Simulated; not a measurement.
# Ga4Cl4Te4, a composed functional: a self-consistent calculation at fixed positions

Program: an electronic-structure code (development build), plane waves with its own PAW datasets. The cell is disordered. It was generated, and needn't be a real material.

## Input

Lengths are in Å, energies in eV and positions fractional. Keys for the starting density, mixing and convergence are left out.

```yaml
crystal:
  lattice:
    - [8.9676, 0.003237, -1.177834]
    - [0.785368, 5.934451, 0.414579]
    - [-1.361159, 0.72346, 6.777719]
  atoms:
    - { symbol: Ga, position: [0.765666, 0.226787, 0.936036] }
    - { symbol: Ga, position: [0.398634, 0.36331, 0.78189] }
    - { symbol: Ga, position: [0.25605, 0.654001, 0.030017] }
    - { symbol: Ga, position: [0.052771, 0.878647, 0.258567] }
    - { symbol: Cl, position: [0.580683, 0.673418, 0.018511] }
    - { symbol: Cl, position: [0.461039, 0.949651, 0.621703] }
    - { symbol: Cl, position: [0.975071, 0.780565, 0.642113] }
    - { symbol: Cl, position: [0.218427, 0.275359, 0.322272] }
    - { symbol: Te, position: [0.586648, 0.069906, 0.254438] }
    - { symbol: Te, position: [0.894408, 0.427131, 0.356342] }
    - { symbol: Te, position: [0.559547, 0.538756, 0.452975] }
    - { symbol: Te, position: [0.096184, 0.183208, 0.851556] }
kpoints:
  mp_grid: { grid: [2, 3, 3], shift: [0.5, 0.0, 0.0] }
magnetization:
  spin_polarized: false
scf:
  occupations: { method: fermi_dirac, width: 0.0232 }
  lower_state_search: "off"
hamiltonian:
  pseudopotentials: { kind: paw }
  xc:
    exchange: { pbe: { weight: 1.0, kappa: 1.134, mu: 0.103 } }
    correlation: pbe
basis:
  ecutwfc: 420
```

## Result

- Free energy: -46617.7243 eV per cell, -3884.8104 eV per atom (its zero depends on the PAW datasets)
- Energy extrapolated to zero smearing: -46617.7170 eV per cell
- Valence electrons: 144
- k-points at the start of the run: 9
- Spin: not polarised

Electrons near each atom are the smooth valence density's integral over a sphere (radii in Å: Ga 1.40, Cl 1.28, Te 1.40). The spheres may overlap, only waves up to 11 Å⁻¹ are summed, and the values aren't ionic charges.

| Atom | Electrons |
|---|---|
| Ga 1 | 11.53 |
| Ga 2 | 11.55 |
| Ga 3 | 11.54 |
| Ga 4 | 11.50 |
| Cl 5 | 6.09 |
| Cl 6 | 6.09 |
| Cl 7 | 6.08 |
| Cl 8 | 6.08 |
| Te 9 | 13.83 |
| Te 10 | 13.80 |
| Te 11 | 13.80 |
| Te 12 | 13.86 |

Long-wave Fourier components of the smooth valence density, as its integral over the cell times exp(-iG·r), in electrons:

| h k l | d, Å | Re | Im |
|---|---|---|---|
| 1 0 0 | 8.428 | -4.38 | -1.31 |
| 0 0 1 | 6.456 | 5.11 | -12.7 |
| 1 0 -1 | 6.275 | -7.67 | -7.74 |
| 0 1 0 | 5.842 | -8.41 | -16.6 |
| 1 1 0 | 5.262 | 16.6 | -2.08 |
| 0 1 1 | 4.826 | 20.8 | -9.38 |
| 1 -1 0 | 4.443 | 0.57 | 0.83 |
| 1 0 1 | 4.439 | 16.5 | -13.5 |
| 1 -1 -1 | 4.402 | -1.37 | -1.89 |
| 2 0 -1 | 4.265 | -12.0 | -3.19 |
| 2 0 0 | 4.214 | 18.9 | -13.8 |
| 1 1 -1 | 4.160 | 14.6 | 6.27 |
| 1 1 1 | 4.002 | 16.5 | 8.82 |
| 0 1 -1 | 3.964 | -4.46 | -3.52 |

This state isn't known to be the ground state.
